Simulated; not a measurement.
# Rb2MoCl6Eu, PBE: a self-consistent calculation at fixed positions

Program: an electronic-structure code (development build), plane waves with its own PAW datasets. The cell is a known structure type with other elements put in, then strained and with its atoms displaced. It was generated, and needn't be a real material.

## Input

Lengths are in Å, energies in eV and positions fractional. Keys for the starting density, mixing and convergence are left out.

```yaml
crystal:
  lattice:
    - [0.13769, 5.333616, 5.305456]
    - [5.41828, 0.078787, 5.364359]
    - [5.401726, 5.375966, 0.095341]
  atoms:
    - { symbol: Rb, position: [0.754176, 0.747953, 0.751404] }
    - { symbol: Rb, position: [0.239939, 0.250429, 0.241442] }
    - { symbol: Mo, position: [0.524234, 0.486741, 0.498473] }
    - { symbol: Cl, position: [0.266938, 0.740673, 0.720522] }
    - { symbol: Cl, position: [0.738618, 0.272723, 0.729008] }
    - { symbol: Cl, position: [0.739225, 0.290174, 0.246884] }
    - { symbol: Cl, position: [0.252692, 0.736549, 0.275329] }
    - { symbol: Cl, position: [0.733479, 0.733213, 0.247] }
    - { symbol: Cl, position: [0.248409, 0.268833, 0.739281] }
    - { symbol: Eu, position: [0.995511, 0.995552, 0.003559] }
kpoints:
  mp_grid: { grid: [3, 3, 3], shift: [0.0, 0.0, 0.5] }
magnetization:
  spin_polarized: false
scf:
  occupations: { method: fermi_dirac }
  lower_state_search: "off"
hamiltonian:
  pseudopotentials: { kind: paw }
  xc: pbe
basis:
  ecutwfc: 420
```

## Result

- Free energy: -26742.3632 eV per cell, -2674.2363 eV per atom (its zero depends on the PAW datasets)
- Energy extrapolated to zero smearing: -26741.8152 eV per cell
- Valence electrons: 91
- k-points at the start of the run: 14
- Spin: not polarised

Electrons near each atom are the smooth valence density's integral over a sphere (radii in Å: Rb 1.40, Mo 1.40, Cl 1.28, Eu 1.40). The spheres may overlap, only waves up to 11 Å⁻¹ are summed, and the values aren't ionic charges.

| Atom | Electrons |
|---|---|
| Rb 1 | 7.43 |
| Rb 2 | 7.42 |
| Mo 3 | 12.59 |
| Cl 4 | 6.24 |
| Cl 5 | 6.30 |
| Cl 6 | 6.28 |
| Cl 7 | 6.23 |
| Cl 8 | 6.29 |
| Cl 9 | 6.24 |
| Eu 10 | 14.75 |

Long-wave Fourier components of the smooth valence density, as its integral over the cell times exp(-iG·r), in electrons:

| h k l | d, Å | Re | Im |
|---|---|---|---|
| 1 1 1 | 6.256 | -2.92 | 1.01 |
| 0 1 0 | 6.135 | -2.24 | -0.36 |
| 0 0 1 | 6.108 | -0.17 | -0.50 |
| 1 0 0 | 6.045 | 1.05 | 2.13 |
| 0 1 1 | 5.338 | 23.2 | 0.63 |
| 1 0 1 | 5.314 | 23.0 | -0.14 |
| 1 1 0 | 5.285 | 22.9 | -2.25 |
| 1 2 1 | 3.812 | 23.0 | 1.28 |
| 1 1 2 | 3.809 | 22.6 | 1.09 |
| 2 1 1 | 3.760 | 22.1 | -2.38 |
| 0 1 -1 | 3.736 | 22.2 | -0.11 |
| 1 -1 0 | 3.724 | 22.1 | -2.68 |
| 1 0 -1 | 3.703 | 22.0 | 0.35 |
| 1 2 2 | 3.263 | 3.31 | -0.01 |

This state isn't known to be the ground state.
